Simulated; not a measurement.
# AgY, BLYP: a self-consistent calculation at fixed positions

Program: an electronic-structure code (development build), plane waves with its own PAW datasets. The cell is strained, with displaced atoms. It was generated, and needn't be a real material.

## Input

Lengths are in Å, energies in eV and positions fractional. Keys for the starting density, mixing and convergence are left out.

```yaml
crystal:
  lattice:
    - [3.736663, -0.073279, -0.054106]
    - [-0.073279, 3.76739, 0.046104]
    - [-0.054106, 0.046104, 3.661857]
  atoms:
    - { symbol: Ag, position: [0.025681, 0.935243, 0.951946] }
    - { symbol: "Y", position: [0.503467, 0.525457, 0.588819] }
kpoints:
  mp_grid: { grid: [5, 5, 5], shift: [0.5, 0.0, 0.5] }
magnetization:
  spin_polarized: false
scf:
  occupations: { method: fermi_dirac }
  lower_state_search: "off"
hamiltonian:
  pseudopotentials: { kind: paw }
  xc: blyp
basis:
  ecutwfc: 420
```

## Result

- Free energy: -11467.3959 eV per cell, -5733.6980 eV per atom (its zero depends on the PAW datasets)
- Energy extrapolated to zero smearing: -11467.3672 eV per cell
- Valence electrons: 30
- k-points at the start of the run: 63
- Spin: not polarised

Electrons near each atom are the smooth valence density's integral over a sphere (radii in Å: Ag 1.40, Y 1.40). The spheres may overlap, only waves up to 11 Å⁻¹ are summed, and the values aren't ionic charges.

| Atom | Electrons |
|---|---|
| Ag 1 | 18.17 |
| Y 2 | 8.87 |

Long-wave Fourier components of the smooth valence density, as the integral over the cell of the density times exp(-iG·r), in electrons:

| h k l | d, Å | Re | Im |
|---|---|---|---|
| 0 1 0 | 3.764 | 6.91 | 6.84 |
| 1 0 0 | 3.733 | 7.82 | -2.19 |
| 0 0 1 | 3.660 | 8.30 | 7.69 |
| 1 -1 0 | 2.703 | 14.3 | -5.60 |
| 0 1 1 | 2.656 | 12.0 | 4.50 |
| 1 0 -1 | 2.652 | 14.0 | -2.81 |
| 1 1 0 | 2.601 | 15.2 | 1.94 |
| 0 1 -1 | 2.593 | 15.1 | 2.86 |
| 1 0 1 | 2.577 | 14.6 | -0.80 |
| 1 -1 -1 | 2.215 | 3.30 | -9.45 |
| 1 -1 1 | 2.136 | 5.67 | -1.01 |
| 1 1 -1 | 2.124 | 5.88 | -1.70 |
| 1 1 1 | 2.117 | 5.16 | 6.82 |
| 0 2 0 | 1.882 | 7.56 | 4.76 |

This state isn't known to be the ground state.
